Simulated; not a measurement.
# BaMg2Li2Si2, a composed functional: a self-consistent calculation at fixed positions

Program: an electronic-structure code (development build), plane waves with its own PAW datasets. The cell is strained, with displaced atoms. It was generated, and needn't be a real material.

## Input

Lengths are in Å, energies in eV and positions fractional. Keys for the starting density, mixing and convergence are left out.

```yaml
crystal:
  lattice:
    - [2.337295, 4.030506, -0.007043]
    - [-2.339147, 4.031575, 0.001735]
    - [-2.355181, 1.338398, 8.85244]
  atoms:
    - { symbol: Ba, position: [0.016685, 0.995564, 0.997201] }
    - { symbol: Mg, position: [0.837731, 0.284325, 0.585364] }
    - { symbol: Mg, position: [0.137339, 0.737732, 0.400409] }
    - { symbol: Li, position: [0.433861, 0.134099, 0.29047] }
    - { symbol: Li, position: [0.581994, 0.818717, 0.716685] }
    - { symbol: Si, position: [0.722805, 0.51109, 0.272847] }
    - { symbol: Si, position: [0.251611, 0.534987, 0.708372] }
kpoints:
  mp_grid: { grid: [5, 5, 2], shift: [0.0, 0.0, 0.0] }
magnetization:
  spin_polarized: false
scf:
  occupations: { method: fermi_dirac }
  lower_state_search: "off"
hamiltonian:
  pseudopotentials: { kind: paw }
  xc:
    exchange: { pbe: { weight: 1.0, kappa: 0.877, mu: 0.1286 } }
    correlation: pbe
basis:
  ecutwfc: 420
```

## Result

- Free energy: -11328.3759 eV per cell, -1618.3394 eV per atom (its zero depends on the PAW datasets)
- Energy extrapolated to zero smearing: -11328.3523 eV per cell
- Valence electrons: 44
- k-points at the start of the run: 26
- Spin: not polarised

Electrons near each atom are the smooth valence density's integral over a sphere (radii in Å: Ba 1.40, Mg 1.40, Li 1.40, Si 1.40). The spheres may overlap, only waves up to 11 Å⁻¹ are summed, and the values aren't ionic charges.

| Atom | Electrons |
|---|---|
| Ba 1 | 7.34 |
| Mg 2 | 8.92 |
| Mg 3 | 8.93 |
| Li 4 | 2.74 |
| Li 5 | 2.75 |
| Si 6 | 3.12 |
| Si 7 | 3.13 |

Long-wave Fourier components of the smooth valence density, as its integral over the cell times exp(-iG·r), in electrons:

| h k l | d, Å | Re | Im |
|---|---|---|---|
| 0 0 1 | 8.849 | -9.90 | -0.61 |
| 0 0 2 | 4.424 | 3.78 | 0.43 |
| 0 1 1 | 4.001 | 12.3 | -0.60 |
| 1 0 0 | 3.996 | 10.2 | 0.35 |
| 1 1 0 | 3.986 | 13.5 | -0.72 |
| 1 0 -1 | 3.873 | 3.13 | -0.80 |
| 0 1 0 | 3.867 | 1.11 | 1.23 |
| 1 1 1 | 3.856 | 0.64 | -0.21 |
| 0 1 2 | 3.459 | -7.68 | -0.16 |
| 1 0 1 | 3.448 | -7.49 | -1.57 |
| 1 1 -1 | 3.447 | -8.69 | -0.38 |
| 1 0 -2 | 3.223 | -0.05 | -0.53 |
| 0 1 -1 | 3.214 | 1.03 | 1.04 |
| 1 1 2 | 3.208 | 1.31 | -0.52 |

This state isn't known to be the ground state.
